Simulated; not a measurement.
# F8Sc2Li2, r2SCAN: a self-consistent calculation at fixed positions

Program: an electronic-structure code (development build), plane waves with its own PAW datasets. The cell matches entry 1535796 of the Crystallography Open Database, at 1.011 times its volume per atom.

## Input

Lengths are in Å, energies in eV and positions fractional. Keys for the starting density, mixing and convergence are left out.

```yaml
crystal:
  lattice:
    - [0.0, 4.99945, 0.0]
    - [4.99945, 0.0, 0.0]
    - [2.499725, 2.499725, -5.056566]
  atoms:
    - { symbol: F, position: [0.119, 0.3324, 0.914] }
    - { symbol: F, position: [0.8324, 0.967, 0.414] }
    - { symbol: F, position: [0.467, 0.7536, 0.914] }
    - { symbol: F, position: [0.2536, 0.619, 0.414] }
    - { symbol: F, position: [0.881, 0.6676, 0.086] }
    - { symbol: F, position: [0.1676, 0.033, 0.586] }
    - { symbol: F, position: [0.533, 0.2464, 0.086] }
    - { symbol: F, position: [0.7464, 0.381, 0.586] }
    - { symbol: Sc, position: [0.875, 0.625, 0.75] }
    - { symbol: Sc, position: [0.125, 0.375, 0.25] }
    - { symbol: Li, position: [0.375, 0.125, 0.75] }
    - { symbol: Li, position: [0.625, 0.875, 0.25] }
kpoints:
  mp_grid: { grid: [4, 4, 4], shift: [0.0, 0.0, 0.0] }
magnetization:
  spin_polarized: false
scf:
  occupations: { method: fermi_dirac }
  lower_state_search: "off"
hamiltonian:
  pseudopotentials: { kind: paw }
  xc: r2scan
basis:
  ecutwfc: 500
```

## Result

- Free energy: -11193.1574 eV per cell, -932.7631 eV per atom (its zero depends on the PAW datasets)
- Energy extrapolated to zero smearing: -11193.1574 eV per cell
- Valence electrons: 84
- k-points at the start of the run: 14
- Spin: not polarised

Electrons near each atom are the smooth valence density's integral over a sphere (radii in Å: F 0.96, Sc 1.40, Li 1.40). The spheres may overlap, only waves up to 11 Å⁻¹ are summed, and the values aren't ionic charges.

| Atom | Electrons |
|---|---|
| F 1 | 6.78 |
| F 2 | 6.78 |
| F 3 | 6.78 |
| F 4 | 6.78 |
| F 5 | 6.78 |
| F 6 | 6.78 |
| F 7 | 6.78 |
| F 8 | 6.78 |
| Sc 9 | 9.71 |
| Sc 10 | 9.71 |
| Li 11 | 3.88 |
| Li 12 | 3.88 |

Long-wave Fourier components of the smooth valence density, as its integral over the cell times exp(-iG·r), in electrons:

| h k l | d, Å | Re | Im |
|---|---|---|---|
| 0 1 0 | 4.482 | -11.0 | 0.00 |
| 0 1 1 | 4.482 | -11.0 | 0.00 |
| 1 0 0 | 4.482 | 11.0 | 0.00 |
| 1 0 1 | 4.482 | -11.0 | 0.00 |
| 1 1 0 | 2.897 | -13.2 | 0.00 |
| 1 1 2 | 2.897 | 13.2 | 0.00 |
| 1 -1 1 | 2.897 | 13.2 | 0.00 |
| 1 -1 -1 | 2.897 | -13.2 | 0.00 |
| 0 1 2 | 2.795 | -5.02 | 0.00 |
| 0 1 -1 | 2.795 | -5.02 | 0.00 |
| 1 0 2 | 2.795 | 5.02 | 0.00 |
| 1 0 -1 | 2.795 | -5.02 | 0.00 |
| 0 0 2 | 2.528 | 4.67 | 0.00 |
| 0 2 1 | 2.500 | -14.9 | 0.00 |

This state isn't known to be the ground state.
